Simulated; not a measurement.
# Ca2Ag2Se2F2, r2SCAN0: a self-consistent calculation at fixed positions

Program: an electronic-structure code (development build), plane waves with its own PAW datasets. The cell is a known structure type with other elements put in, at an estimated volume. It was generated, and needn't be a real material.

## Input

Lengths are in Å, energies in eV and positions fractional. Keys for the starting density, mixing and convergence are left out.

```yaml
crystal:
  lattice:
    - [3.998481, 0.0, 0.0]
    - [0.0, 3.998481, 0.0]
    - [0.0, 0.0, 8.872606]
  atoms:
    - { symbol: Ca, position: [0.25, 0.25, 0.34758] }
    - { symbol: Ca, position: [0.75, 0.75, 0.65242] }
    - { symbol: Ag, position: [0.75, 0.25, 0.0] }
    - { symbol: Ag, position: [0.25, 0.75, 0.0] }
    - { symbol: Se, position: [0.75, 0.75, 0.1968] }
    - { symbol: Se, position: [0.25, 0.25, 0.8032] }
    - { symbol: F, position: [0.75, 0.25, 0.5] }
    - { symbol: F, position: [0.25, 0.75, 0.5] }
kpoints:
  mp_grid: { grid: [3, 3, 1], shift: [0, 0, 0] }
magnetization:
  spin_polarized: false
scf:
  occupations: { method: fermi_dirac }
hamiltonian:
  pseudopotentials: { kind: paw }
  xc: r2scan0
basis:
  ecutwfc: 500
```

## Result

The hybrid ran on the mesh above. Its free energy and density were then corrected to a 5×5×2 mesh, by adding the change that an r2SCAN run showed between the two meshes.

- Free energy: -31435.1350 eV per cell, -3929.3919 eV per atom (its zero depends on the PAW datasets)
- Valence electrons: 104
- k-points at the start of the run: 3
- Spin: not polarised

Electrons near each atom are the smooth valence density's integral over a sphere (radii in Å: Ca 1.40, Ag 1.40, Se 1.40, F 0.96). The spheres may overlap, only waves up to 11 Å⁻¹ are summed, and the values aren't ionic charges.

| Atom | Electrons |
|---|---|
| Ca 1 | 8.32 |
| Ca 2 | 8.32 |
| Ag 3 | 18.25 |
| Ag 4 | 18.25 |
| Se 5 | 15.20 |
| Se 6 | 15.20 |
| F 7 | 6.77 |
| F 8 | 6.77 |

Long-wave Fourier components of the smooth valence density, as its integral over the cell times exp(-iG·r), in electrons:

| h k l | d, Å | Re | Im |
|---|---|---|---|
| 0 0 1 | 8.873 | 21.9 | 0.00 |
| 0 0 2 | 4.436 | 18.1 | 0.00 |
| 0 1 1 | 3.645 | 12.7 | 0.00 |
| 0 1 -1 | 3.645 | -12.7 | 0.00 |
| 1 0 1 | 3.645 | 12.7 | 0.00 |
| 1 0 -1 | 3.645 | -12.7 | 0.00 |
| 0 1 2 | 2.970 | 23.8 | 0.00 |
| 0 1 -2 | 2.970 | -23.8 | 0.00 |
| 1 0 2 | 2.970 | 23.8 | 0.00 |
| 1 0 -2 | 2.970 | -23.8 | 0.00 |
| 0 0 3 | 2.958 | 6.47 | 0.00 |
| 1 1 0 | 2.827 | 3.52 | 0.00 |
| 1 -1 0 | 2.827 | -3.52 | 0.00 |
| 1 1 1 | 2.694 | 12.1 | 0.00 |

This state isn't known to be the ground state.
